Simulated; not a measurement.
# AuGa5CuB, HSE06: a self-consistent calculation at fixed positions

Program: an electronic-structure code (development build), plane waves with its own PAW datasets. The cell is a crystal's, with a point defect. It was generated, and needn't be a real material.

## Input

Lengths are in Å, energies in eV and positions fractional. Keys for the starting density, mixing and convergence are left out.

```yaml
crystal:
  lattice:
    - [6.353707, 0.018933, -0.068151]
    - [0.053926, 5.588726, 0.003352]
    - [-0.695458, -1.253386, 3.949557]
  atoms:
    - { symbol: Au, position: [0.006078, 0.982235, 0.98045] }
    - { symbol: Ga, position: [0.150517, 0.273113, 0.812089] }
    - { symbol: Ga, position: [0.861596, 0.73047, 0.206435] }
    - { symbol: Ga, position: [0.501411, 0.506389, 0.507805] }
    - { symbol: Ga, position: [0.686363, 0.15269, 0.884374] }
    - { symbol: Ga, position: [0.305735, 0.862021, 0.116461] }
    - { symbol: Cu, position: [0.500006, 0.514719, 0.022571] }
    - { symbol: B, position: [0.8522, 0.370429, 0.3988] }
kpoints:
  mp_grid: { grid: [2, 2, 3], shift: [0, 0, 0] }
magnetization:
  spin_polarized: false
scf:
  occupations: { method: cold, width: 0.012 }
hamiltonian:
  pseudopotentials: { kind: paw }
  xc: hse06
basis:
  ecutwfc: 420
```

## Result

The hybrid ran on the mesh above. Its free energy and density were then corrected to a 3×4×5 mesh, by adding the change that a PBE run showed between the two meshes.

- Free energy: -38842.6326 eV per cell, -4855.3291 eV per atom (its zero depends on the PAW datasets)
- Valence electrons: 106
- k-points at the start of the run: 8
- Spin: not polarised

Electrons near each atom are the smooth valence density's integral over a sphere (radii in Å: Au 1.40, Ga 1.40, Cu 1.40, B 1.15). The spheres may overlap, only waves up to 11 Å⁻¹ are summed, and the values aren't ionic charges.

| Atom | Electrons |
|---|---|
| Au 1 | 18.73 |
| Ga 2 | 12.16 |
| Ga 3 | 12.23 |
| Ga 4 | 12.43 |
| Ga 5 | 12.30 |
| Ga 6 | 12.63 |
| Cu 7 | 19.50 |
| B 8 | 2.40 |

Long-wave Fourier components of the smooth valence density, as its integral over the cell times exp(-iG·r), in electrons:

| h k l | d, Å | Re | Im |
|---|---|---|---|
| 1 0 0 | 6.249 | -5.30 | 0.71 |
| 0 1 0 | 5.328 | -3.43 | 1.55 |
| 1 -1 0 | 4.143 | 33.8 | -2.37 |
| 1 1 0 | 3.971 | 33.8 | -2.15 |
| 0 0 1 | 3.943 | 40.3 | -1.53 |
| 0 1 -1 | 3.758 | -11.4 | -1.38 |
| 1 0 -1 | 3.646 | 2.09 | -4.59 |
| 1 1 -1 | 3.444 | 23.4 | 1.09 |
| 2 0 0 | 3.124 | 17.9 | -0.12 |
| 1 0 1 | 3.091 | 7.34 | -0.87 |
| 1 -1 1 | 3.035 | -6.03 | -0.45 |
| 0 1 1 | 2.792 | 38.3 | 4.29 |
| 2 -1 0 | 2.747 | 6.07 | -5.62 |
| 1 -1 -1 | 2.705 | 22.6 | -1.07 |

This state isn't known to be the ground state.
